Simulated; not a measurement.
# HoBaFe2O5, PBE: a self-consistent calculation at fixed positions

Program: an electronic-structure code (development build), plane waves with its own PAW datasets. The cell is strained, with displaced atoms. It was generated, and needn't be a real material.

## Input

Lengths are in Å, energies in eV and positions fractional. Keys for the starting density, mixing and convergence are left out.

```yaml
crystal:
  lattice:
    - [3.865485, -0.081674, 0.045383]
    - [-0.081378, 4.085688, -0.055924]
    - [0.087262, -0.10792, 7.664248]
  atoms:
    - { symbol: Ho, position: [0.986296, 0.012041, 0.501564] }
    - { symbol: Ba, position: [0.988389, 0.003154, 0.998639] }
    - { symbol: Fe, position: [0.503468, 0.501611, 0.258495] }
    - { symbol: Fe, position: [0.513703, 0.496169, 0.732085] }
    - { symbol: O, position: [0.496002, 0.490562, 0.000152] }
    - { symbol: O, position: [0.495894, 0.986816, 0.31361] }
    - { symbol: O, position: [0.496226, 0.981371, 0.677577] }
    - { symbol: O, position: [0.00456, 0.506178, 0.312042] }
    - { symbol: O, position: [0.000814, 0.491818, 0.689961] }
kpoints:
  mp_grid: { grid: [5, 5, 3], shift: [0.0, 0.5, 0.5] }
magnetization:
  spin_polarized: false
scf:
  occupations: { method: fermi_dirac }
  lower_state_search: "off"
hamiltonian:
  pseudopotentials: { kind: paw }
  xc: pbe
basis:
  ecutwfc: 420
```

## Result

- Free energy: -29068.9643 eV per cell, -3229.8849 eV per atom (its zero depends on the PAW datasets)
- Energy extrapolated to zero smearing: -29068.4840 eV per cell
- Valence electrons: 93
- k-points at the start of the run: 38
- Spin: not polarised

Electrons near each atom are the smooth valence density's integral over a sphere (radii in Å: Ho 1.40, Ba 1.40, Fe 1.40, O 0.95). The spheres may overlap, only waves up to 11 Å⁻¹ are summed, and the values aren't ionic charges.

| Atom | Electrons |
|---|---|
| Ho 1 | 18.93 |
| Ba 2 | 7.36 |
| Fe 3 | 15.95 |
| Fe 4 | 15.93 |
| O 5 | 5.60 |
| O 6 | 5.61 |
| O 7 | 5.62 |
| O 8 | 5.62 |
| O 9 | 5.64 |

Long-wave Fourier components of the smooth valence density, as its integral over the cell times exp(-iG·r), in electrons:

| h k l | d, Å | Re | Im |
|---|---|---|---|
| 0 0 1 | 7.661 | -16.8 | 0.07 |
| 0 1 0 | 4.082 | -9.86 | -0.84 |
| 1 0 0 | 3.862 | -9.96 | 2.54 |
| 0 0 2 | 3.830 | -13.3 | -2.00 |
| 0 1 -1 | 3.644 | -14.6 | 0.30 |
| 0 1 1 | 3.563 | -13.1 | 0.49 |
| 1 0 1 | 3.480 | -13.9 | -0.64 |
| 1 0 -1 | 3.418 | -12.0 | -1.45 |
| 1 -1 0 | 2.864 | 25.1 | 1.77 |
| 0 1 -2 | 2.832 | 34.1 | -2.39 |
| 0 1 2 | 2.756 | 33.0 | -0.94 |
| 1 0 2 | 2.751 | 32.3 | 1.75 |
| 1 1 0 | 2.750 | 24.5 | -1.35 |
| 1 -1 1 | 2.715 | 0.01 | -1.99 |

This state isn't known to be the ground state.
